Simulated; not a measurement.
# Y2, r2SCAN: a self-consistent calculation at fixed positions

Program: an electronic-structure code (development build), plane waves with its own PAW datasets. The cell is strained, with displaced atoms. It was generated, and needn't be a real material.

## Input

Lengths are in Å, energies in eV and positions fractional. Keys for the starting density, mixing and convergence are left out.

```yaml
crystal:
  lattice:
    - [-2.83249, 5.716296, 2.890009]
    - [2.822265, 0.047565, 2.784655]
    - [2.888187, 2.895175, -0.018358]
  atoms:
    - { symbol: "Y", position: [0.994688, 0.026843, 0.028394] }
    - { symbol: "Y", position: [0.507793, 0.491329, 0.023177] }
kpoints:
  mp_grid: { grid: [3, 5, 5], shift: [0.0, 0.0, 0.5] }
magnetization:
  spin_polarized: false
scf:
  occupations: { method: fermi_dirac, width: 0.0414 }
  lower_state_search: "off"
hamiltonian:
  pseudopotentials: { kind: paw }
  xc: r2scan
basis:
  ecutwfc: 500
```

## Result

- Free energy: -7718.5539 eV per cell, -3859.2769 eV per atom (its zero depends on the PAW datasets)
- Energy extrapolated to zero smearing: -7718.5394 eV per cell
- Valence electrons: 22
- k-points at the start of the run: 38
- Spin: not polarised

Electrons near each atom are the smooth valence density's integral over a sphere (radii in Å: Y 1.40). The spheres may overlap, only waves up to 11 Å⁻¹ are summed, and the values aren't ionic charges.

| Atom | Electrons |
|---|---|
| Y 1 | 8.60 |
| Y 2 | 8.60 |

Long-wave Fourier components of the smooth valence density, as its integral over the cell times exp(-iG·r), in electrons:

| h k l | d, Å | Re | Im |
|---|---|---|---|
| 1 0 0 | 6.610 | 0.01 | 0.76 |
| 1 0 1 | 3.465 | 0.05 | 0.30 |
| 0 1 1 | 3.442 | -0.33 | -1.46 |
| 0 1 0 | 3.369 | -0.07 | -1.25 |
| 0 0 1 | 3.325 | 11.1 | -1.82 |
| 2 0 0 | 3.305 | 11.2 | -0.17 |
| 1 1 1 | 3.296 | 10.9 | -2.51 |
| 1 -1 0 | 3.224 | 10.8 | 0.53 |
| 2 0 1 | 2.864 | 9.62 | -1.73 |
| 1 -1 -1 | 2.857 | 9.41 | 2.02 |
| 1 1 0 | 2.819 | 9.60 | -0.62 |
| 1 0 -1 | 2.641 | -0.08 | 0.49 |
| 2 1 1 | 2.622 | -0.10 | -0.42 |
| 2 -1 0 | 2.581 | -0.07 | 1.67 |

This state isn't known to be the ground state.
